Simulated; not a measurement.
# Eu3Pd7Si2, r2SCAN: a self-consistent calculation at fixed positions

Program: an electronic-structure code (development build), plane waves with its own PAW datasets. The cell is a known structure type with other elements put in, at an estimated volume. It was generated, and needn't be a real material.

## Input

Lengths are in Å, energies in eV and positions fractional. Keys for the starting density, mixing and convergence are left out.

```yaml
crystal:
  lattice:
    - [5.576553, 0.0, 0.0]
    - [-2.788276, 4.829437, 0.0]
    - [-2.788276, 1.609809, 7.671794]
  atoms:
    - { symbol: Eu, position: [0.14405, 0.85595, 0.43215] }
    - { symbol: Eu, position: [0.85595, 0.14405, 0.56785] }
    - { symbol: Eu, position: [0.0, 0.0, 0.0] }
    - { symbol: Pd, position: [0.564, 0.436, 0.19626] }
    - { symbol: Pd, position: [0.564, 0.93174, 0.19626] }
    - { symbol: Pd, position: [0.06826, 0.436, 0.19626] }
    - { symbol: Pd, position: [0.436, 0.564, 0.80374] }
    - { symbol: Pd, position: [0.93174, 0.564, 0.80374] }
    - { symbol: Pd, position: [0.436, 0.06826, 0.80374] }
    - { symbol: Pd, position: [0.5, 0.5, 0.5] }
    - { symbol: Si, position: [0.331, 0.669, 0.993] }
    - { symbol: Si, position: [0.669, 0.331, 0.007] }
kpoints:
  mp_grid: { grid: [4, 4, 3], shift: [0.0, 0.0, 0.0] }
magnetization:
  spin_polarized: false
scf:
  occupations: { method: fermi_dirac }
hamiltonian:
  pseudopotentials: { kind: paw }
  xc: r2scan
basis:
  ecutwfc: 500
```

## Result

- Free energy: -76504.1697 eV per cell, -6375.3475 eV per atom (its zero depends on the PAW datasets)
- Energy extrapolated to zero smearing: -76503.9434 eV per cell
- Valence electrons: 185
- k-points at the start of the run: 26 (the crystal's symmetry wasn't imposed)
- Spin: not polarised

Electrons near each atom are the smooth valence density's integral over a sphere (radii in Å: Eu 1.40, Pd 1.40, Si 1.40). The spheres may overlap, only waves up to 11 Å⁻¹ are summed, and the values aren't ionic charges.

| Atom | Electrons |
|---|---|
| Eu 1 | 14.74 |
| Eu 2 | 14.74 |
| Eu 3 | 14.80 |
| Pd 4 | 17.78 |
| Pd 5 | 17.78 |
| Pd 6 | 17.78 |
| Pd 7 | 17.78 |
| Pd 8 | 17.78 |
| Pd 9 | 17.78 |
| Pd 10 | 17.32 |
| Si 11 | 5.15 |
| Si 12 | 5.15 |

Long-wave Fourier components of the smooth valence density, as its integral over the cell times exp(-iG·r), in electrons:

| h k l | d, Å | Re | Im |
|---|---|---|---|
| 0 0 1 | 7.672 | 10.7 | 0.00 |
| 0 1 0 | 4.726 | -16.2 | 0.00 |
| 1 0 0 | 4.726 | -16.2 | 0.00 |
| 1 -1 -1 | 4.726 | -16.2 | 0.00 |
| 1 0 -1 | 4.453 | -0.25 | 0.00 |
| 1 -1 0 | 4.453 | -0.25 | 0.00 |
| 0 1 1 | 4.453 | -0.25 | 0.00 |
| 0 0 2 | 3.836 | -19.8 | 0.00 |
| 0 1 -1 | 3.699 | 4.22 | 0.00 |
| 1 0 1 | 3.699 | 4.21 | 0.00 |
| 1 -1 -2 | 3.699 | 4.23 | 0.00 |
| 1 0 -2 | 3.332 | 4.79 | 0.00 |
| 1 -1 1 | 3.332 | 4.79 | 0.00 |
| 0 1 2 | 3.332 | 4.79 | 0.00 |

This state isn't known to be the ground state.
